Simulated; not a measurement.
# Sn8Li16Au8, PBEsol: a self-consistent calculation at fixed positions

Program: an electronic-structure code (development build), plane waves with its own PAW datasets. The cell is strained, with displaced atoms. It was generated, and needn't be a real material.

## Input

Lengths are in Å, energies in eV and positions fractional. Keys for the starting density, mixing and convergence are left out.

```yaml
crystal:
  lattice:
    - [0.239607, 6.018908, 6.246537]
    - [6.681125, 0.014571, 6.471573]
    - [6.691078, 6.253897, 0.004618]
  atoms:
    - { symbol: Sn, position: [8.3e-05, 0.00324, 0.983056] }
    - { symbol: Sn, position: [0.995918, 0.999615, 0.503781] }
    - { symbol: Sn, position: [0.990757, 0.500097, 0.993684] }
    - { symbol: Sn, position: [0.001444, 0.489248, 0.485699] }
    - { symbol: Sn, position: [0.494061, 0.986252, 0.015121] }
    - { symbol: Sn, position: [0.522444, 0.995994, 0.497269] }
    - { symbol: Sn, position: [0.502047, 0.493708, 0.003393] }
    - { symbol: Sn, position: [0.494649, 0.506945, 0.502315] }
    - { symbol: Li, position: [0.242263, 0.264649, 0.25792] }
    - { symbol: Li, position: [0.257453, 0.246227, 0.750019] }
    - { symbol: Li, position: [0.237109, 0.760088, 0.243096] }
    - { symbol: Li, position: [0.265379, 0.756848, 0.744055] }
    - { symbol: Li, position: [0.750877, 0.25657, 0.248826] }
    - { symbol: Li, position: [0.75147, 0.247045, 0.740622] }
    - { symbol: Li, position: [0.749729, 0.753693, 0.264875] }
    - { symbol: Li, position: [0.744737, 0.754471, 0.75203] }
    - { symbol: Li, position: [0.112314, 0.124645, 0.124595] }
    - { symbol: Li, position: [0.121067, 0.128552, 0.624116] }
    - { symbol: Li, position: [0.128055, 0.626398, 0.118767] }
    - { symbol: Li, position: [0.119601, 0.6415, 0.618872] }
    - { symbol: Li, position: [0.62993, 0.10886, 0.131699] }
    - { symbol: Li, position: [0.616067, 0.123517, 0.633293] }
    - { symbol: Li, position: [0.625164, 0.627201, 0.118739] }
    - { symbol: Li, position: [0.619395, 0.627923, 0.620696] }
    - { symbol: Au, position: [0.372942, 0.369485, 0.369295] }
    - { symbol: Au, position: [0.364391, 0.377872, 0.873541] }
    - { symbol: Au, position: [0.392813, 0.877637, 0.363042] }
    - { symbol: Au, position: [0.366209, 0.887363, 0.881931] }
    - { symbol: Au, position: [0.872319, 0.371252, 0.380917] }
    - { symbol: Au, position: [0.8774, 0.387457, 0.873676] }
    - { symbol: Au, position: [0.878012, 0.86944, 0.378089] }
    - { symbol: Au, position: [0.874472, 0.873389, 0.869734] }
kpoints:
  mp_grid: { grid: [3, 3, 3], shift: [0.0, 0.0, 0.0] }
magnetization:
  spin_polarized: false
scf:
  occupations: { method: fermi_dirac }
  lower_state_search: "off"
hamiltonian:
  pseudopotentials: { kind: paw }
  xc: pbesol
basis:
  ecutwfc: 420
```

## Result

- Free energy: -154918.9508 eV per cell, -4841.2172 eV per atom (its zero depends on the PAW datasets)
- Energy extrapolated to zero smearing: -154918.8220 eV per cell
- Valence electrons: 312
- k-points at the start of the run: 14
- Spin: not polarised

Electrons near each atom are the smooth valence density's integral over a sphere (radii in Å: Sn 1.40, Li 1.40, Au 1.40). The spheres may overlap, only waves up to 11 Å⁻¹ are summed, and the values aren't ionic charges.

| Atom | Electrons |
|---|---|
| Sn 1 | 12.44 |
| Sn 2 | 12.41 |
| Sn 3 | 12.48 |
| Sn 4 | 12.46 |
| Sn 5 | 12.48 |
| Sn 6 | 12.47 |
| Sn 7 | 12.40 |
| Sn 8 | 12.41 |
| Li 9 | 2.91 |
| Li 10 | 2.88 |
| Li 11 | 2.89 |
| Li 12 | 2.82 |
| Li 13 | 2.86 |
| Li 14 | 2.85 |
| Li 15 | 2.95 |
| Li 16 | 2.91 |
| Li 17 | 2.83 |
| Li 18 | 2.88 |
| Li 19 | 2.85 |
| Li 20 | 2.84 |
| Li 21 | 2.85 |
| Li 22 | 2.86 |
| Li 23 | 2.89 |
| Li 24 | 2.86 |
| Au 25 | 17.99 |
| Au 26 | 17.95 |
| Au 27 | 17.99 |
| Au 28 | 18.01 |
| Au 29 | 18.02 |
| Au 30 | 18.00 |
| Au 31 | 18.02 |
| Au 32 | 17.99 |

Long-wave Fourier components of the smooth valence density, as the integral over the cell of the density times exp(-iG·r), in electrons:

| h k l | d, Å | Re | Im |
|---|---|---|---|
| 0 0 1 | 7.423 | 0.10 | -0.99 |
| 1 1 1 | 7.412 | -1.15 | -1.08 |
| 0 1 0 | 7.397 | 0.76 | 0.70 |
| 1 0 0 | 7.056 | 0.69 | 1.75 |
| 0 1 1 | 6.559 | 0.12 | 1.57 |
| 1 1 0 | 6.351 | -5.28 | -1.22 |
| 1 0 1 | 6.123 | -0.10 | 0.32 |
| 1 2 1 | 4.648 | 0.39 | -3.52 |
| 1 1 2 | 4.569 | 0.30 | -9.68 |
| 0 1 -1 | 4.490 | -0.16 | 1.52 |
| 1 0 -1 | 4.481 | -0.23 | -9.42 |
| 1 -1 0 | 4.388 | 0.37 | 2.28 |
| 2 1 1 | 4.330 | 0.00 | -1.91 |
| 1 2 2 | 3.990 | -1.63 | 7.78 |

This state isn't known to be the ground state.
